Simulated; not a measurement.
# Ga3LaNi, PBE +U: a self-consistent calculation at fixed positions

Program: an electronic-structure code (development build), plane waves with its own PAW datasets. The cell is a known structure type with other elements put in, then strained and with its atoms displaced. It was generated, and needn't be a real material.

## Input

Lengths are in Å, energies in eV and positions fractional. Keys for the starting density, mixing and convergence are left out.

```yaml
crystal:
  lattice:
    - [-0.055496, 4.456046, 0.090094]
    - [4.414445, -0.055496, -0.071307]
    - [2.26036, 2.09808, -4.998946]
  atoms:
    - { symbol: Ga, position: [0.777952, 0.766282, 0.451689] }
    - { symbol: La, position: [0.335198, 0.345335, 0.31451] }
    - { symbol: Ga, position: [0.606313, 0.10803, 0.793979] }
    - { symbol: Ga, position: [0.119023, 0.628259, 0.789453] }
    - { symbol: Ni, position: [0.001933, 0.000532, 0.008265] }
kpoints:
  mp_grid: { grid: [4, 5, 4], shift: [0.5, 0.0, 0.0] }
magnetization:
  spin_polarized: false
scf:
  occupations: { method: gaussian, width: 0.031 }
  lower_state_search: "off"
hamiltonian:
  pseudopotentials: { kind: paw }
  xc: pbe
  hubbard:
    projectors: all-electron-ortho-atomic
    sites: [{ species: Ni, l: d, u_eff: 6.17 }]
basis:
  ecutwfc: 420
```

## Result

- Free energy: -23438.9735 eV per cell, -4687.7947 eV per atom (its zero depends on the PAW datasets)
- Energy extrapolated to zero smearing: -23438.9723 eV per cell
- Valence electrons: 68
- k-points at the start of the run: 40
- Spin: not polarised

Electrons near each atom are the smooth valence density's integral over a sphere (radii in Å: Ga 1.40, La 1.40, Ni 1.38). The spheres may overlap, only waves up to 11 Å⁻¹ are summed, and the values aren't ionic charges.

| Atom | Electrons |
|---|---|
| Ga 1 | 12.14 |
| La 2 | 8.21 |
| Ga 3 | 12.02 |
| Ga 4 | 12.02 |
| Ni 5 | 17.89 |

Eigenvalues of the Hubbard occupation matrices (for one spin):

- Ni 5 3d: 0.88 0.90 0.92 0.92 0.94

Long-wave Fourier components of the smooth valence density, as its integral over the cell times exp(-iG·r), in electrons:

| h k l | d, Å | Re | Im |
|---|---|---|---|
| 0 0 1 | 5.003 | 8.43 | 10.6 |
| 1 0 0 | 4.130 | 13.7 | 4.24 |
| 0 1 1 | 4.085 | 13.8 | -5.11 |
| 1 0 1 | 4.009 | 13.5 | -6.94 |
| 0 1 0 | 3.991 | 14.0 | 6.35 |
| 1 -1 0 | 3.172 | 9.00 | -1.19 |
| 1 1 1 | 3.097 | 9.02 | 2.04 |
| 1 -1 -1 | 2.743 | -1.49 | 23.2 |
| 1 0 -1 | 2.722 | 11.5 | -7.12 |
| 0 1 2 | 2.702 | 11.4 | 6.43 |
| 1 1 0 | 2.640 | 1.43 | 21.5 |
| 1 1 2 | 2.627 | -2.94 | -22.4 |
| 0 1 -1 | 2.621 | 13.6 | -8.27 |
| 1 0 2 | 2.620 | 12.3 | 6.87 |

This state isn't known to be the ground state.
